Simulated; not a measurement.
# Ni2Ta2, HSE06: a self-consistent calculation at fixed positions

Program: an electronic-structure code (development build), plane waves with its own PAW datasets. The cell is a known structure type with other elements put in, at an estimated volume. It was generated, and needn't be a real material.

## Input

Lengths are in Å, energies in eV and positions fractional. Keys for the starting density, mixing and convergence are left out.

```yaml
crystal:
  lattice:
    - [3.881248, 0.0, 0.0]
    - [0.0, 3.881248, 0.0]
    - [0.0, 0.0, 2.887943]
  atoms:
    - { symbol: Ni, position: [0.0, 0.5, 0.5] }
    - { symbol: Ni, position: [0.5, 0.0, 0.5] }
    - { symbol: Ta, position: [0.0, 0.0, 0.0] }
    - { symbol: Ta, position: [0.5, 0.5, 0.0] }
kpoints:
  mp_grid: { grid: [3, 3, 4], shift: [0, 0, 0] }
magnetization:
  spin_polarized: false
scf:
  occupations: { method: fermi_dirac }
hamiltonian:
  pseudopotentials: { kind: paw }
  xc: hse06
basis:
  ecutwfc: 420
```

## Result

The hybrid ran on the mesh above. Its free energy and density were then corrected to a 5×5×6 mesh, by adding the change that a PBE run showed between the two meshes.

- Free energy: -31537.2722 eV per cell, -7884.3180 eV per atom (its zero depends on the PAW datasets)
- Valence electrons: 62
- k-points at the start of the run: 9
- Spin: not polarised

Electrons near each atom are the smooth valence density's integral over a sphere (radii in Å: Ni 1.38, Ta 1.40). The spheres may overlap, only waves up to 11 Å⁻¹ are summed, and the values aren't ionic charges.

| Atom | Electrons |
|---|---|
| Ni 1 | 19.05 |
| Ni 2 | 19.05 |
| Ta 3 | 12.11 |
| Ta 4 | 12.11 |

Long-wave Fourier components of the smooth valence density, as the integral over the cell of the density times exp(-iG·r), in electrons:

| h k l | d, Å | Re | Im |
|---|---|---|---|
| 0 0 1 | 2.888 | -14.2 | 0.00 |
| 1 1 0 | 2.744 | -14.4 | 0.00 |
| 1 -1 0 | 2.744 | -14.4 | 0.00 |
| 1 1 1 | 1.989 | 27.7 | 0.00 |
| 1 1 -1 | 1.989 | 27.7 | 0.00 |
| 1 -1 1 | 1.989 | 27.7 | 0.00 |
| 1 -1 -1 | 1.989 | 27.7 | 0.00 |
| 0 2 0 | 1.941 | 26.8 | 0.00 |
| 2 0 0 | 1.941 | 26.8 | 0.00 |
| 0 2 1 | 1.611 | -12.9 | 0.00 |
| 0 2 -1 | 1.611 | -12.9 | 0.00 |
| 2 0 1 | 1.611 | -12.9 | 0.00 |
| 2 0 -1 | 1.611 | -12.9 | 0.00 |
| 0 0 2 | 1.444 | 17.6 | 0.00 |

This state isn't known to be the ground state. Spin polarisation was switched off, and a magnetic state may lie much lower.
